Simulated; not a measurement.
# Bi7SbRb2, a composed functional: a self-consistent calculation at fixed positions

Program: an electronic-structure code (development build), plane waves with its own PAW datasets. The cell is a crystal's, with a point defect. It was generated, and needn't be a real material.

## Input

Lengths are in Å, energies in eV and positions fractional. Keys for the starting density, mixing and convergence are left out.

```yaml
crystal:
  lattice:
    - [0.059287, 5.488822, -0.0228]
    - [6.479248, -2.675673, -0.033139]
    - [-1.636956, 2.765866, -9.86891]
  atoms:
    - { symbol: Bi, position: [0.34737, 0.234855, 0.437566] }
    - { symbol: Bi, position: [0.655528, 0.742327, 0.511116] }
    - { symbol: Sb, position: [0.15981, 0.239393, 0.924663] }
    - { symbol: Bi, position: [0.811633, 0.718259, 0.023254] }
    - { symbol: Bi, position: [0.167276, 0.983666, 0.692907] }
    - { symbol: Bi, position: [0.90548, 0.107645, 0.348152] }
    - { symbol: Bi, position: [0.552392, 0.181999, 0.076414] }
    - { symbol: Bi, position: [0.402266, 0.821868, 0.870895] }
    - { symbol: Rb, position: [0.183297, 0.666451, 0.290482] }
    - { symbol: Rb, position: [0.87512, 0.339219, 0.71932] }
kpoints:
  mp_grid: { grid: [3, 2, 1], shift: [0, 0, 0] }
magnetization:
  spin_polarized: false
scf:
  occupations: { method: fermi_dirac }
hamiltonian:
  pseudopotentials: { kind: paw }
  xc:
    exchange: pbe
    correlation: pbe
    exx: { coeff: 0.452, omega: 0.192 }
basis:
  ecutwfc: 420
```

## Result

The hybrid ran on the mesh above. Its free energy and density were then corrected to a 4×3×2 mesh, by adding the change that a PBE run showed between the two meshes.

- Free energy: -99857.4325 eV per cell, -9985.7433 eV per atom (its zero depends on the PAW datasets)
- Valence electrons: 138
- k-points at the start of the run: 4
- Spin: not polarised

Electrons near each atom are the smooth valence density's integral over a sphere (radii in Å: Bi 1.40, Sb 1.40, Rb 1.40). The spheres may overlap, only waves up to 11 Å⁻¹ are summed, and the values aren't ionic charges.

| Atom | Electrons |
|---|---|
| Bi 1 | 12.95 |
| Bi 2 | 12.79 |
| Sb 3 | 13.11 |
| Bi 4 | 12.74 |
| Bi 5 | 12.91 |
| Bi 6 | 12.92 |
| Bi 7 | 12.75 |
| Bi 8 | 12.79 |
| Rb 9 | 7.49 |
| Rb 10 | 7.52 |

Long-wave Fourier components of the smooth valence density, as its integral over the cell times exp(-iG·r), in electrons:

| h k l | d, Å | Re | Im |
|---|---|---|---|
| 0 0 1 | 9.868 | 4.92 | 5.52 |
| 0 1 0 | 6.424 | 24.9 | -7.13 |
| 0 1 -1 | 5.827 | 4.80 | -4.10 |
| 0 1 1 | 5.028 | -8.85 | 5.68 |
| 1 0 0 | 4.995 | -0.09 | -7.09 |
| 1 -1 1 | 4.935 | -10.4 | -8.21 |
| 0 0 2 | 4.934 | 19.6 | 19.0 |
| 1 0 1 | 4.862 | 10.3 | 1.93 |
| 1 -1 0 | 4.774 | 16.1 | -2.28 |
| 0 1 -2 | 4.256 | -10.7 | -1.54 |
| 1 0 -1 | 4.138 | -14.1 | -2.15 |
| 1 -1 2 | 4.125 | 3.57 | 1.67 |
| 1 0 2 | 3.920 | -1.50 | 17.7 |
| 1 -1 -1 | 3.857 | -14.5 | -4.77 |

This state isn't known to be the ground state.
